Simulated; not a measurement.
# Zn4Ho2, PBEsol: a self-consistent calculation at fixed positions

Program: an electronic-structure code (development build), plane waves with its own PAW datasets. The cell is strained, with displaced atoms. It was generated, and needn't be a real material.

## Input

Lengths are in Å, energies in eV and positions fractional. Keys for the starting density, mixing and convergence are left out.

```yaml
crystal:
  lattice:
    - [-2.235157, 3.560487, 3.838965]
    - [4.468637, 0.031734, -0.030371]
    - [2.285192, 3.618131, -3.862959]
  atoms:
    - { symbol: Zn, position: [0.182987, 0.150788, 0.866476] }
    - { symbol: Zn, position: [0.639276, 0.16186, 0.306631] }
    - { symbol: Zn, position: [0.783148, 0.84269, 0.116894] }
    - { symbol: Zn, position: [0.365045, 0.820923, 0.70397] }
    - { symbol: Ho, position: [0.779496, 0.528568, 0.739637], spin: 4, spin_axis: [0.39639, 0.6276, -0.67007] }
    - { symbol: Ho, position: [0.212104, 0.459403, 0.278496], spin: -4, spin_axis: [0.39639, 0.6276, -0.67007] }
kpoints:
  mp_grid: { grid: [4, 5, 4], shift: [0.5, 0.5, 0.5] }
magnetization:
  noncollinear: true
  spin_orbit: false
scf:
  occupations: { method: gaussian, width: 0.1489 }
hamiltonian:
  pseudopotentials: { kind: paw }
  xc: pbesol
basis:
  ecutwfc: 420
```

## Result

- Free energy: -35541.3611 eV per cell, -5923.5602 eV per atom (its zero depends on the PAW datasets)
- Energy extrapolated to zero smearing: -35541.3065 eV per cell
- Valence electrons: 90
- k-points at the start of the run: 40
- Spin: spinor wavefunctions
- Total spin moment of the cell: about (0.0, 0.0, 0.0) μB

Electrons near each atom are the smooth valence density's integral over a sphere (radii in Å: Zn 1.40, Ho 1.40). The spheres may overlap, only waves up to 11 Å⁻¹ are summed, and the values aren't ionic charges. The spin moments are the program's own, under a smooth weight round each atom that overlaps its neighbours', so an atom can show some of a neighbour's spin and they needn't add up to the total.

| Atom | Electrons | Spin moment (x, y, z), μB |
|---|---|---|
| Zn 1 | 11.36 | 0.00, 0.00, 0.00 |
| Zn 2 | 11.33 | 0.00, 0.00, 0.00 |
| Zn 3 | 11.37 | 0.00, 0.00, 0.00 |
| Zn 4 | 11.34 | 0.00, 0.00, 0.00 |
| Ho 5 | 18.86 | 1.37, 2.17, -2.32 |
| Ho 6 | 18.85 | -1.36, -2.16, 2.31 |

Long-wave Fourier components of the smooth valence density, as its integral over the cell times exp(-iG·r), in electrons:

| h k l | d, Å | Re | Im |
|---|---|---|---|
| 0 0 1 | 5.258 | 3.93 | 1.26 |
| 1 0 0 | 5.224 | 0.16 | 1.09 |
| 1 -1 -1 | 3.884 | -12.3 | -1.45 |
| 0 1 0 | 3.838 | -10.5 | -0.43 |
| 1 0 -1 | 3.835 | 10.9 | 1.81 |
| 0 1 1 | 3.817 | -3.03 | 1.04 |
| 1 -1 0 | 3.770 | -0.23 | 2.82 |
| 1 0 1 | 3.589 | 3.54 | 2.74 |
| 1 -1 -2 | 2.726 | 11.8 | 0.67 |
| 2 -1 -1 | 2.699 | -13.7 | -2.33 |
| 1 1 0 | 2.686 | -14.2 | -1.64 |
| 0 1 -1 | 2.678 | 16.0 | 1.79 |
| 0 1 2 | 2.656 | 39.6 | -0.29 |
| 1 1 1 | 2.633 | 37.4 | 0.63 |

This state isn't known to be the ground state. An open f shell has many self-consistent states, and a run often ends in a higher one.
